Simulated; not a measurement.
# I6Y2, HSE06: a self-consistent calculation at fixed positions

Program: an electronic-structure code (development build), plane waves with its own PAW datasets. The cell is strained, with displaced atoms. It was generated, and needn't be a real material.

## Input

Lengths are in Å, energies in eV and positions fractional. Keys for the starting density, mixing and convergence are left out.

```yaml
crystal:
  lattice:
    - [7.553735, 0.015583, -0.002334]
    - [-3.763373, 6.59767, -0.010061]
    - [-3.774539, 2.181976, 7.074545]
  atoms:
    - { symbol: I, position: [0.042565, 0.568873, 0.244112] }
    - { symbol: I, position: [0.388157, 0.240509, 0.244796] }
    - { symbol: I, position: [0.793078, 0.915805, 0.237574] }
    - { symbol: I, position: [0.925305, 0.409759, 0.776247] }
    - { symbol: I, position: [0.584536, 0.737089, 0.735475] }
    - { symbol: I, position: [0.250476, 0.060287, 0.774102] }
    - { symbol: "Y", position: [0.199115, 0.804191, 0.526552] }
    - { symbol: "Y", position: [0.873712, 0.184196, 0.488552] }
kpoints:
  mp_grid: { grid: [2, 2, 2], shift: [0, 0, 0] }
magnetization:
  spin_polarized: false
scf:
  occupations: { method: fermi_dirac }
hamiltonian:
  pseudopotentials: { kind: paw }
  xc: hse06
basis:
  ecutwfc: 420
```

## Result

The hybrid ran on the mesh above. Its free energy and density were then corrected to a 3×3×3 mesh, by adding the change that a PBE run showed between the two meshes.

- Free energy: -52819.2715 eV per cell, -6602.4089 eV per atom (its zero depends on the PAW datasets)
- Valence electrons: 124
- k-points at the start of the run: 8
- Spin: not polarised

Electrons near each atom are the smooth valence density's integral over a sphere (radii in Å: I 1.40, Y 1.40). The spheres may overlap, only waves up to 11 Å⁻¹ are summed, and the values aren't ionic charges.

| Atom | Electrons |
|---|---|
| I 1 | 15.19 |
| I 2 | 15.10 |
| I 3 | 15.12 |
| I 4 | 15.10 |
| I 5 | 15.16 |
| I 6 | 15.12 |
| Y 7 | 8.68 |
| Y 8 | 8.64 |

Long-wave Fourier components of the smooth valence density, as the integral over the cell of the density times exp(-iG·r), in electrons:

| h k l | d, Å | Re | Im |
|---|---|---|---|
| 0 0 1 | 7.077 | -12.4 | 0.44 |
| 0 1 0 | 6.313 | 6.70 | 0.41 |
| 1 0 0 | 6.272 | 16.1 | -1.91 |
| 1 -1 -1 | 6.253 | 10.6 | 1.25 |
| 0 1 1 | 5.600 | -9.65 | -3.19 |
| 1 0 -1 | 5.592 | -7.62 | 7.10 |
| 1 -1 0 | 5.575 | -5.45 | -1.51 |
| 0 1 -1 | 4.144 | -0.58 | -2.92 |
| 1 0 1 | 4.124 | -1.06 | -5.07 |
| 1 -1 -2 | 4.120 | -14.6 | 9.21 |
| 1 1 0 | 3.811 | -24.1 | -6.80 |
| 1 -2 -1 | 3.798 | -24.1 | 0.56 |
| 2 -1 -1 | 3.777 | -20.3 | -1.94 |
| 1 0 -2 | 3.570 | -0.63 | -5.88 |

This state isn't known to be the ground state.
